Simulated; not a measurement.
# Si2LuRh2, PBEsol with spin-orbit coupling: a self-consistent calculation at fixed positions

Program: an electronic-structure code (development build), plane waves with its own PAW datasets. The cell is strained, with displaced atoms. It was generated, and needn't be a real material.

## Input

Lengths are in Å, energies in eV and positions fractional. Keys for the starting density, mixing and convergence are left out.

```yaml
crystal:
  lattice:
    - [-0.112081, 4.064351, -0.012699]
    - [4.048202, -0.112081, 0.020401]
    - [1.943025, 1.991719, -5.001784]
  atoms:
    - { symbol: Si, position: [0.429838, 0.369587, 0.233976] }
    - { symbol: Si, position: [0.636287, 0.616753, 0.726543] }
    - { symbol: Lu, position: [0.890134, 0.008737, 0.988085] }
    - { symbol: Rh, position: [0.714509, 0.212147, 0.513025], spin: 1, spin_axis: [0.33947, 0.34798, -0.87388] }
    - { symbol: Rh, position: [0.24553, 0.751988, 0.46541], spin: 1, spin_axis: [0.33947, 0.34798, -0.87388] }
kpoints:
  mp_grid: { grid: [5, 5, 4], shift: [0.5, 0.0, 0.5] }
magnetization:
  noncollinear: true
  spin_orbit: true
scf:
  occupations: { method: fermi_dirac, width: 0.0137 }
hamiltonian:
  pseudopotentials: { kind: paw_fr }
  xc: pbesol
basis:
  ecutwfc: 420
```

## Result

- Free energy: -28556.7044 eV per cell, -5711.3409 eV per atom (its zero depends on the PAW datasets)
- Energy extrapolated to zero smearing: -28556.7037 eV per cell
- Valence electrons: 67
- k-points at the start of the run: 100
- Spin: spinor wavefunctions, with every site's spin moment under 0.01 μB

Electrons near each atom are the smooth valence density's integral over a sphere (radii in Å: Si 1.40, Lu 1.40, Rh 1.40). The spheres may overlap, only waves up to 11 Å⁻¹ are summed, and the values aren't ionic charges.

| Atom | Electrons |
|---|---|
| Si 1 | 4.00 |
| Si 2 | 4.01 |
| Lu 3 | 22.93 |
| Rh 4 | 16.68 |
| Rh 5 | 16.61 |

Long-wave Fourier components of the smooth valence density, as its integral over the cell times exp(-iG·r), in electrons:

| h k l | d, Å | Re | Im |
|---|---|---|---|
| 0 0 1 | 5.005 | -6.98 | -0.33 |
| 1 0 1 | 3.770 | 10.5 | 13.3 |
| 0 1 0 | 3.762 | 19.8 | -0.81 |
| 1 0 0 | 3.755 | 9.57 | 12.6 |
| 0 1 1 | 3.736 | 17.4 | 0.10 |
| 1 -1 0 | 2.947 | -6.74 | 10.7 |
| 1 1 1 | 2.789 | -5.00 | 4.53 |
| 0 1 -1 | 2.586 | 11.3 | -2.32 |
| 1 0 2 | 2.585 | 15.0 | 12.6 |
| 1 0 -1 | 2.571 | 17.9 | 8.98 |
| 0 1 2 | 2.561 | 13.2 | 0.93 |
| 1 -1 1 | 2.552 | 28.3 | 12.8 |
| 1 -1 -1 | 2.527 | 30.0 | 8.49 |
| 0 0 2 | 2.503 | 30.8 | 4.27 |

This state isn't known to be the ground state.
